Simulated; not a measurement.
# Pt4Ge2Se6, a composed functional: a self-consistent calculation at fixed positions

Program: an electronic-structure code (development build), plane waves with its own PAW datasets. The cell is disordered. It was generated, and needn't be a real material.

## Input

Lengths are in Å, energies in eV and positions fractional. Keys for the starting density, mixing and convergence are left out.

```yaml
crystal:
  lattice:
    - [7.444388, -0.648872, -0.074033]
    - [-0.43009, 5.954054, -0.402103]
    - [-0.136366, -1.109398, 6.364325]
  atoms:
    - { symbol: Pt, position: [0.824808, 0.340458, 0.034943] }
    - { symbol: Pt, position: [0.921964, 0.06851, 0.612713] }
    - { symbol: Pt, position: [0.125098, 0.184499, 0.245655] }
    - { symbol: Pt, position: [0.101027, 0.695546, 0.338487] }
    - { symbol: Ge, position: [0.585586, 0.252279, 0.651787] }
    - { symbol: Ge, position: [0.602307, 0.838286, 0.774641] }
    - { symbol: Se, position: [0.805585, 0.839061, 0.130964] }
    - { symbol: Se, position: [0.300764, 0.493473, 0.632058] }
    - { symbol: Se, position: [0.480643, 0.1146, 0.134439] }
    - { symbol: Se, position: [0.9613, 0.60917, 0.737275] }
    - { symbol: Se, position: [0.260675, 0.964248, 0.755375] }
    - { symbol: Se, position: [0.617445, 0.563717, 0.372847] }
kpoints:
  mp_grid: { grid: [3, 3, 3], shift: [0.0, 0.0, 0.0] }
magnetization:
  spin_polarized: false
scf:
  occupations: { method: cold, width: 0.1772 }
  lower_state_search: "off"
hamiltonian:
  pseudopotentials: { kind: paw }
  xc: { exchange: { pbe: 0.11, b88: 0.89 }, correlation: pbe }
basis:
  ecutwfc: 420
```

## Result

- Free energy: -91711.6758 eV per cell, -7642.6397 eV per atom (its zero depends on the PAW datasets)
- Energy extrapolated to zero smearing: -91711.6753 eV per cell
- Valence electrons: 196
- k-points at the start of the run: 14
- Spin: not polarised

Electrons near each atom are the smooth valence density's integral over a sphere (radii in Å: Pt 1.40, Ge 1.40, Se 1.40). The spheres may overlap, only waves up to 11 Å⁻¹ are summed, and the values aren't ionic charges.

| Atom | Electrons |
|---|---|
| Pt 1 | 16.66 |
| Pt 2 | 16.64 |
| Pt 3 | 16.60 |
| Pt 4 | 16.61 |
| Ge 5 | 12.54 |
| Ge 6 | 12.68 |
| Se 7 | 14.73 |
| Se 8 | 14.76 |
| Se 9 | 14.76 |
| Se 10 | 14.71 |
| Se 11 | 14.77 |
| Se 12 | 14.77 |

Long-wave Fourier components of the smooth valence density, as its integral over the cell times exp(-iG·r), in electrons:

| h k l | d, Å | Re | Im |
|---|---|---|---|
| 1 0 0 | 7.369 | 13.6 | 12.1 |
| 0 0 1 | 6.270 | -10.9 | 7.78 |
| 0 1 0 | 5.734 | 6.87 | -1.39 |
| 1 -1 0 | 4.940 | 0.66 | -13.9 |
| 1 0 -1 | 4.911 | -4.83 | 26.7 |
| 0 1 -1 | 4.854 | 22.9 | -12.4 |
| 1 0 1 | 4.651 | 1.09 | 10.2 |
| 1 -1 1 | 4.249 | -24.8 | -25.2 |
| 1 1 0 | 4.200 | -4.09 | 5.58 |
| 1 1 -1 | 3.883 | -21.7 | -20.4 |
| 0 1 1 | 3.800 | 9.81 | -4.48 |
| 2 0 0 | 3.684 | 3.99 | -10.4 |
| 1 -1 -1 | 3.594 | -10.5 | 10.0 |
| 2 -1 0 | 3.364 | -4.97 | 11.0 |

This state isn't known to be the ground state.
